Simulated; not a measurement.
# BeTe, PBE: a self-consistent calculation at fixed positions

Program: an electronic-structure code (development build), plane waves with its own PAW datasets. The cell is a known structure type with other elements put in, then strained and with its atoms displaced. It was generated, and needn't be a real material.

## Input

Lengths are in Å, energies in eV and positions fractional. Keys for the starting density, mixing and convergence are left out.

```yaml
crystal:
  lattice:
    - [0.037734, 2.685301, 2.698386]
    - [2.692143, 0.007133, 2.728987]
    - [2.665279, 2.689038, 0.033996]
  atoms:
    - { symbol: Be, position: [0.072366, 0.89215, 0.992018] }
    - { symbol: Te, position: [0.317816, 0.188391, 0.185773] }
kpoints:
  mp_grid: { grid: [6, 6, 6], shift: [0.0, 0.5, 0.0] }
magnetization:
  spin_polarized: false
scf:
  occupations: { method: fermi_dirac }
  lower_state_search: "off"
hamiltonian:
  pseudopotentials: { kind: paw }
  xc: pbe
basis:
  ecutwfc: 420
```

## Result

- Free energy: -7073.0398 eV per cell, -3536.5199 eV per atom (its zero depends on the PAW datasets)
- Energy extrapolated to zero smearing: -7073.0398 eV per cell
- Valence electrons: 18
- k-points at the start of the run: 108
- Spin: not polarised

Electrons near each atom are the smooth valence density's integral over a sphere (radii in Å: Be 1.31, Te 1.40). The spheres may overlap, only waves up to 11 Å⁻¹ are summed, and the values aren't ionic charges.

| Atom | Electrons |
|---|---|
| Be 1 | 2.34 |
| Te 2 | 14.43 |

Long-wave Fourier components of the smooth valence density, as its integral over the cell times exp(-iG·r), in electrons:

| h k l | d, Å | Re | Im |
|---|---|---|---|
| 1 1 1 | 3.125 | -2.83 | 9.32 |
| 0 1 0 | 3.114 | 4.21 | -8.61 |
| 0 0 1 | 3.072 | 4.42 | -8.81 |
| 1 0 0 | 3.067 | -3.39 | -9.04 |
| 1 1 0 | 2.696 | -8.11 | 0.43 |
| 1 0 1 | 2.684 | -8.10 | 0.03 |
| 0 1 1 | 2.659 | -5.61 | -5.70 |
| 1 2 1 | 1.917 | 4.09 | 3.83 |
| 2 1 1 | 1.903 | 5.57 | -0.34 |
| 0 1 -1 | 1.901 | 5.57 | -0.07 |
| 1 1 2 | 1.893 | 4.02 | 3.85 |
| 1 -1 0 | 1.885 | 3.76 | -3.97 |
| 1 0 -1 | 1.871 | 3.71 | -4.02 |
| 2 2 1 | 1.635 | 1.27 | -4.18 |

This state isn't known to be the ground state.
